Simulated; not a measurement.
# Ge2Rh2, PBE0: a self-consistent calculation at fixed positions

Program: an electronic-structure code (development build), plane waves with its own PAW datasets. The cell is a known structure type with other elements put in, then strained and with its atoms displaced. It was generated, and needn't be a real material.

## Input

Lengths are in Å, energies in eV and positions fractional. Keys for the starting density, mixing and convergence are left out.

```yaml
crystal:
  lattice:
    - [1.833547, 3.422059, -0.011444]
    - [-1.563892, 3.266374, 0.007098]
    - [-0.025884, -0.003502, 4.980603]
  atoms:
    - { symbol: Ge, position: [0.348871, 0.275483, 0.284717] }
    - { symbol: Ge, position: [0.715245, 0.650959, 0.742091] }
    - { symbol: Rh, position: [0.996815, 0.008748, 0.977363] }
    - { symbol: Rh, position: [0.955134, 0.025116, 0.467373] }
kpoints:
  mp_grid: { grid: [4, 4, 2], shift: [0, 0, 0] }
magnetization:
  spin_polarized: false
scf:
  occupations: { method: fermi_dirac, width: 0.0434 }
hamiltonian:
  pseudopotentials: { kind: paw }
  xc: pbe0
basis:
  ecutwfc: 420
```

## Result

The hybrid ran on the mesh above. Its free energy and density were then corrected to a 6×6×4 mesh, by adding the change that a PBE run showed between the two meshes.

- Free energy: -21400.5891 eV per cell, -5350.1473 eV per atom (its zero depends on the PAW datasets)
- Valence electrons: 62
- k-points at the start of the run: 20
- Spin: not polarised

Electrons near each atom are the smooth valence density's integral over a sphere (radii in Å: Ge 1.40, Rh 1.40). The spheres may overlap, only waves up to 11 Å⁻¹ are summed, and the values aren't ionic charges.

| Atom | Electrons |
|---|---|
| Ge 1 | 13.65 |
| Ge 2 | 13.57 |
| Rh 3 | 16.88 |
| Rh 4 | 17.16 |

Long-wave Fourier components of the smooth valence density, as its integral over the cell times exp(-iG·r), in electrons:

| h k l | d, Å | Re | Im |
|---|---|---|---|
| 0 0 1 | 4.980 | -3.00 | -0.60 |
| 1 1 0 | 3.334 | 9.24 | 0.63 |
| 1 0 0 | 3.131 | 13.9 | 5.00 |
| 0 1 0 | 2.921 | 13.8 | -3.96 |
| 1 1 -1 | 2.772 | -11.5 | -2.34 |
| 1 1 1 | 2.770 | 15.3 | -3.04 |
| 1 0 -1 | 2.663 | 17.0 | -3.96 |
| 1 0 1 | 2.639 | -13.5 | 1.36 |
| 0 1 1 | 2.529 | -14.9 | -1.83 |
| 0 1 -1 | 2.510 | 16.2 | 6.63 |
| 0 0 2 | 2.490 | 0.43 | 8.97 |
| 1 1 -2 | 1.996 | 24.9 | -1.53 |
| 1 1 2 | 1.995 | 18.9 | 4.10 |
| 1 0 -2 | 1.959 | 14.7 | -2.55 |

This state isn't known to be the ground state.
